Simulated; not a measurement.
# Os2Se4, r2SCAN: a self-consistent calculation at fixed positions

Program: an electronic-structure code (development build), plane waves with its own PAW datasets. The cell is a known structure type with other elements put in, at an estimated volume. It was generated, and needn't be a real material.

## Input

Lengths are in Å, energies in eV and positions fractional. Keys for the starting density, mixing and convergence are left out.

```yaml
crystal:
  lattice:
    - [3.54513844, 3.09541119, 0.0]
    - [3.54513844, -3.09541119, 0.0]
    - [0.0, 0.0, -9.94058386]
  atoms:
    - { symbol: Os, position: [0.0, 0.0, 0.5] }
    - { symbol: Os, position: [0.5, 0.5, 0.0] }
    - { symbol: Se, position: [0.2, 0.8, 0.8719] }
    - { symbol: Se, position: [0.3, 0.7, 0.3719] }
    - { symbol: Se, position: [0.8, 0.2, 0.1281] }
    - { symbol: Se, position: [0.7, 0.3, 0.6281] }
kpoints:
  mp_grid: { grid: [4, 4, 2], shift: [0.0, 0.0, 0.0] }
magnetization:
  spin_polarized: false
scf:
  occupations: { method: methfessel_paxton, width: 0.0114 }
  lower_state_search: "off"
hamiltonian:
  pseudopotentials: { kind: paw }
  xc: r2scan
basis:
  ecutwfc: 500
```

## Result

- Free energy: -44696.8028 eV per cell, -7449.4671 eV per atom (its zero depends on the PAW datasets)
- Energy extrapolated to zero smearing: -44696.8028 eV per cell
- Valence electrons: 96
- k-points at the start of the run: 14
- Spin: not polarised

Electrons near each atom are the smooth valence density's integral over a sphere (radii in Å: Os 1.40, Se 1.40). The spheres may overlap, only waves up to 11 Å⁻¹ are summed, and the values aren't ionic charges.

| Atom | Electrons |
|---|---|
| Os 1 | 14.60 |
| Os 2 | 14.60 |
| Se 3 | 14.97 |
| Se 4 | 14.97 |
| Se 5 | 14.97 |
| Se 6 | 14.97 |

Long-wave Fourier components of the smooth valence density, as the integral over the cell of the density times exp(-iG·r), in electrons:

| h k l | d, Å | Re | Im |
|---|---|---|---|
| 0 0 2 | 4.970 | 23.3 | 0.00 |
| 0 1 1 | 4.222 | -12.4 | 0.00 |
| 0 1 -1 | 4.222 | -12.4 | 0.00 |
| 1 0 1 | 4.222 | -12.4 | 0.00 |
| 1 0 -1 | 4.222 | -12.4 | 0.00 |
| 1 1 0 | 3.545 | 68.5 | 0.00 |
| 0 1 2 | 3.401 | -44.3 | 0.00 |
| 0 1 -2 | 3.401 | 44.3 | 0.00 |
| 1 0 2 | 3.401 | 44.3 | 0.00 |
| 1 0 -2 | 3.401 | -44.3 | 0.00 |
| 1 -1 0 | 3.095 | -17.2 | 0.00 |
| 1 -1 1 | 2.955 | 17.9 | 0.00 |
| 1 -1 -1 | 2.955 | -17.9 | 0.00 |
| 1 1 2 | 2.886 | 15.7 | 0.00 |

This state isn't known to be the ground state.
